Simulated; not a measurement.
# Rb3F5Tl, PBE: a self-consistent calculation at fixed positions

Program: an electronic-structure code (development build), plane waves with its own PAW datasets. The cell is a crystal's, with a point defect. It was generated, and needn't be a real material.

## Input

Lengths are in Å, energies in eV and positions fractional. Keys for the starting density, mixing and convergence are left out.

```yaml
crystal:
  lattice:
    - [0.199363, 6.330213, -0.09478]
    - [6.769316, 0.199363, 0.059166]
    - [3.441618, 3.333224, -4.706428]
  atoms:
    - { symbol: Rb, position: [0.501621, 0.474724, 0.993731] }
    - { symbol: F, position: [0.191807, 0.204548, 0.56355] }
    - { symbol: Rb, position: [0.75932, 0.202843, 0.508026] }
    - { symbol: Rb, position: [0.250829, 0.754234, 0.511578] }
    - { symbol: F, position: [0.994812, 0.288873, 0.021284] }
    - { symbol: F, position: [0.318819, 0.983973, 0.992174] }
    - { symbol: F, position: [0.974381, 0.712477, 0.007174] }
    - { symbol: F, position: [0.72132, 0.995599, 0.983697] }
    - { symbol: Tl, position: [0.006372, 0.001765, 0.998509] }
kpoints:
  mp_grid: { grid: [4, 3, 4], shift: [0.0, 0.0, 0.5] }
magnetization:
  spin_polarized: false
scf:
  occupations: { method: fermi_dirac }
  lower_state_search: "off"
hamiltonian:
  pseudopotentials: { kind: paw }
  xc: pbe
basis:
  ecutwfc: 420
```

## Result

- Free energy: -25289.8904 eV per cell, -2809.9878 eV per atom (its zero depends on the PAW datasets)
- Energy extrapolated to zero smearing: -25289.8562 eV per cell
- Valence electrons: 75
- k-points at the start of the run: 24
- Spin: not polarised

Electrons near each atom are the smooth valence density's integral over a sphere (radii in Å: Rb 1.40, F 0.96, Tl 1.40). The spheres may overlap, only waves up to 11 Å⁻¹ are summed, and the values aren't ionic charges.

| Atom | Electrons |
|---|---|
| Rb 1 | 7.44 |
| F 2 | 6.73 |
| Rb 3 | 7.51 |
| Rb 4 | 7.48 |
| F 5 | 6.74 |
| F 6 | 6.76 |
| F 7 | 6.76 |
| F 8 | 6.81 |
| Tl 9 | 12.18 |

Long-wave Fourier components of the smooth valence density, as its integral over the cell times exp(-iG·r), in electrons:

| h k l | d, Å | Re | Im |
|---|---|---|---|
| 0 1 0 | 5.533 | 17.8 | -6.36 |
| 0 1 1 | 5.433 | 11.5 | 7.26 |
| 1 0 1 | 5.315 | 12.4 | 6.35 |
| 1 0 0 | 5.168 | 15.4 | -4.64 |
| 1 1 1 | 4.764 | 1.39 | 1.80 |
| 0 0 1 | 4.686 | 23.1 | 3.31 |
| 1 -1 0 | 4.481 | 3.44 | 1.81 |
| 0 2 1 | 3.379 | 28.3 | 7.79 |
| 1 1 2 | 3.357 | 7.61 | 1.44 |
| 1 1 0 | 3.325 | 10.2 | -2.31 |
| 1 -1 1 | 3.296 | 9.81 | -0.66 |
| 1 -1 -1 | 3.185 | 9.41 | -4.23 |
| 2 0 1 | 3.160 | 28.2 | 3.04 |
| 1 2 1 | 2.910 | -8.55 | -7.01 |

This state isn't known to be the ground state.
